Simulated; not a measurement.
# Na4Y2Se6, r2SCAN: a self-consistent calculation at fixed positions

Program: an electronic-structure code (development build), plane waves with its own PAW datasets. The cell is a known structure type with other elements put in, then strained and with its atoms displaced. It was generated, and needn't be a real material.

## Input

Lengths are in Å, energies in eV and positions fractional. Keys for the starting density, mixing and convergence are left out.

```yaml
crystal:
  lattice:
    - [7.049039, 0.005964, -0.024979]
    - [3.519348, -6.11826, -0.048518]
    - [2.406569, -0.0392, -7.078305]
  atoms:
    - { symbol: Na, position: [0.002543, 0.028551, 0.008895] }
    - { symbol: Na, position: [0.161468, 0.688185, 0.482567] }
    - { symbol: Na, position: [0.841603, 0.306, 0.515702] }
    - { symbol: "Y", position: [0.645796, 0.6534, 0.021134] }
    - { symbol: "Y", position: [0.315652, 0.353846, 0.996667] }
    - { symbol: Na, position: [0.474399, 0.011477, 0.505749] }
    - { symbol: Se, position: [0.93391, 0.643918, 0.202512] }
    - { symbol: Se, position: [0.430012, 0.636927, 0.756157] }
    - { symbol: Se, position: [0.075982, 0.364351, 0.791166] }
    - { symbol: Se, position: [0.559528, 0.374403, 0.227046] }
    - { symbol: Se, position: [0.276909, 0.992402, 0.229191] }
    - { symbol: Se, position: [0.717431, 0.000889, 0.758764] }
kpoints:
  mp_grid: { grid: [3, 3, 3], shift: [0.0, 0.0, 0.0] }
magnetization:
  spin_polarized: false
scf:
  occupations: { method: fermi_dirac }
  lower_state_search: "off"
hamiltonian:
  pseudopotentials: { kind: paw }
  xc: r2scan
total_charge: 2
basis:
  ecutwfc: 500
```

## Result

- Free energy: -46570.1784 eV per cell, -3880.8482 eV per atom (its zero depends on the PAW datasets)
- Energy extrapolated to zero smearing: -46569.9902 eV per cell
- Valence electrons: 152
- k-points at the start of the run: 14
- Spin: not polarised

Electrons near each atom are the smooth valence density's integral over a sphere (radii in Å: Na 1.40, Y 1.40, Se 1.40). The spheres may overlap, only waves up to 11 Å⁻¹ are summed, and the values aren't ionic charges.

| Atom | Electrons |
|---|---|
| Na 1 | 8.25 |
| Na 2 | 8.21 |
| Na 3 | 8.19 |
| Y 4 | 8.91 |
| Y 5 | 8.91 |
| Na 6 | 8.19 |
| Se 7 | 14.97 |
| Se 8 | 14.91 |
| Se 9 | 14.98 |
| Se 10 | 15.06 |
| Se 11 | 14.99 |
| Se 12 | 14.82 |

Long-wave Fourier components of the smooth valence density, as its integral over the cell times exp(-iG·r), in electrons:

| h k l | d, Å | Re | Im |
|---|---|---|---|
| 0 0 1 | 7.069 | 15.5 | -0.93 |
| 0 1 0 | 6.121 | -9.29 | -0.12 |
| 1 0 0 | 5.867 | -5.76 | -4.36 |
| 1 1 0 | 5.841 | -1.66 | -1.64 |
| 1 1 1 | 5.327 | -10.1 | -3.63 |
| 1 0 1 | 5.306 | -1.88 | -1.02 |
| 0 1 1 | 4.654 | -4.09 | -0.48 |
| 0 1 -1 | 4.601 | -10.7 | -1.42 |
| 1 0 -1 | 3.997 | 8.38 | 0.37 |
| 1 1 -1 | 3.972 | 0.30 | 0.95 |
| 0 0 2 | 3.535 | -27.3 | -7.64 |
| 1 1 2 | 3.509 | 2.45 | -4.54 |
| 1 0 2 | 3.492 | 15.6 | 1.60 |
| 1 -1 0 | 3.489 | -4.68 | 2.22 |

This state isn't known to be the ground state.
